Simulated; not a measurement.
# KScO2, PBEsol: a self-consistent calculation at fixed positions

Program: an electronic-structure code (development build), plane waves with its own PAW datasets. The cell is a known structure type with other elements put in, at an estimated volume. It was generated, and needn't be a real material.

## Input

Lengths are in Å, energies in eV and positions fractional. Keys for the starting density, mixing and convergence are left out.

```yaml
crystal:
  lattice:
    - [3.489539, 0.0, 0.0]
    - [-1.74477, 3.022034, 0.0]
    - [0.0, -2.014686, 5.97755]
  atoms:
    - { symbol: K, position: [0.5, 0.0, 0.5] }
    - { symbol: Sc, position: [0.0, 0.0, 0.0] }
    - { symbol: O, position: [0.262, 0.524, 0.786] }
    - { symbol: O, position: [0.738, 0.476, 0.214] }
kpoints:
  mp_grid: { grid: [6, 6, 3], shift: [0.0, 0.0, 0.5] }
magnetization:
  spin_polarized: false
scf:
  occupations: { method: fermi_dirac, width: 0.0124 }
  lower_state_search: "off"
hamiltonian:
  pseudopotentials: { kind: paw }
  xc: pbesol
basis:
  ecutwfc: 420
```

## Result

- Free energy: -4753.9214 eV per cell, -1188.4803 eV per atom (its zero depends on the PAW datasets)
- Energy extrapolated to zero smearing: -4753.9214 eV per cell
- Valence electrons: 32
- k-points at the start of the run: 34
- Spin: not polarised

Electrons near each atom are the smooth valence density's integral over a sphere (radii in Å: K 1.40, Sc 1.40, O 0.95). The spheres may overlap, only waves up to 11 Å⁻¹ are summed, and the values aren't ionic charges.

| Atom | Electrons |
|---|---|
| K 1 | 7.96 |
| Sc 2 | 9.32 |
| O 3 | 5.55 |
| O 4 | 5.55 |

Long-wave Fourier components of the smooth valence density, as its integral over the cell times exp(-iG·r), in electrons:

| h k l | d, Å | Re | Im |
|---|---|---|---|
| 0 0 1 | 5.978 | 4.17 | 0.00 |
| 0 0 2 | 2.989 | 3.15 | 0.00 |
| 1 0 0 | 2.980 | 0.42 | 0.00 |
| 1 -1 0 | 2.980 | 0.42 | 0.00 |
| 0 1 -1 | 2.980 | 0.42 | 0.00 |
| 1 0 -1 | 2.864 | 2.15 | 0.00 |
| 1 -1 1 | 2.864 | 2.15 | 0.00 |
| 0 1 0 | 2.864 | 2.15 | 0.00 |
| 1 0 1 | 2.506 | 17.0 | 0.00 |
| 0 1 -2 | 2.506 | 17.0 | 0.00 |
| 1 -1 -1 | 2.506 | 17.0 | 0.00 |
| 0 1 1 | 2.311 | -1.51 | 0.00 |
| 1 0 -2 | 2.311 | -1.51 | 0.00 |
| 1 -1 2 | 2.311 | -1.51 | 0.00 |

This state isn't known to be the ground state.
